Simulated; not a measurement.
# Ni2Mn2O4, a composed functional: a self-consistent calculation at fixed positions

Program: an electronic-structure code (development build), plane waves with its own PAW datasets. The cell is a known structure type with other elements put in, at an estimated volume. It was generated, and needn't be a real material.

## Input

Lengths are in Å, energies in eV and positions fractional. Keys for the starting density, mixing and convergence are left out.

```yaml
crystal:
  lattice:
    - [2.7834325, 0.0, 0.0]
    - [-1.39171625, 2.41052697, 0.0]
    - [0.0, 0.0, 11.13047027]
  atoms:
    - { symbol: Ni, position: [0.3333, 0.6667, 0.25] }
    - { symbol: Ni, position: [0.6666, 0.3333, 0.75] }
    - { symbol: Mn, position: [0.0, 0.0, 0.0] }
    - { symbol: Mn, position: [0.0, 0.0, 0.5] }
    - { symbol: O, position: [0.3333, 0.6667, 0.0843] }
    - { symbol: O, position: [0.6666, 0.3333, 0.5843] }
    - { symbol: O, position: [0.3333, 0.6667, 0.4157] }
    - { symbol: O, position: [0.6667, 0.3334, 0.9157] }
kpoints:
  mp_grid: { grid: [7, 7, 2], shift: [0.0, 0.0, 0.0] }
magnetization:
  spin_polarized: false
scf:
  occupations: { method: fermi_dirac }
  lower_state_search: "off"
hamiltonian:
  pseudopotentials: { kind: paw }
  xc: { exchange: rpw86, correlation: lyp }
basis:
  ecutwfc: 420
```

## Result

- Free energy: -21875.8014 eV per cell, -2734.4752 eV per atom (its zero depends on the PAW datasets)
- Energy extrapolated to zero smearing: -21875.5808 eV per cell
- Valence electrons: 90
- k-points at the start of the run: 50
- Spin: not polarised

Electrons near each atom are the smooth valence density's integral over a sphere (radii in Å: Ni 1.38, Mn 1.40, O 0.95). The spheres may overlap, only waves up to 11 Å⁻¹ are summed, and the values aren't ionic charges.

| Atom | Electrons |
|---|---|
| Ni 1 | 17.99 |
| Ni 2 | 17.99 |
| Mn 3 | 16.61 |
| Mn 4 | 16.61 |
| O 5 | 5.90 |
| O 6 | 5.90 |
| O 7 | 5.90 |
| O 8 | 5.90 |

Long-wave Fourier components of the smooth valence density, as its integral over the cell times exp(-iG·r), in electrons:

| h k l | d, Å | Re | Im |
|---|---|---|---|
| 0 0 2 | 5.565 | 4.33 | 0.00 |
| 0 0 4 | 2.783 | 37.2 | 0.00 |
| 0 1 0 | 2.410 | -1.67 | 0.00 |
| 1 0 0 | 2.410 | -1.68 | 0.00 |
| 1 -1 0 | 2.410 | -1.68 | -0.01 |
| 0 1 1 | 2.356 | 26.9 | 0.00 |
| 0 1 -1 | 2.356 | -26.9 | 0.00 |
| 1 0 1 | 2.356 | -26.9 | -0.01 |
| 1 0 -1 | 2.356 | 26.9 | 0.01 |
| 1 -1 1 | 2.356 | 26.9 | 0.01 |
| 1 -1 -1 | 2.356 | -26.9 | -0.01 |
| 0 1 2 | 2.212 | 24.6 | 0.00 |
| 0 1 -2 | 2.212 | 24.6 | 0.00 |
| 1 0 2 | 2.212 | 24.6 | 0.00 |

This state isn't known to be the ground state.
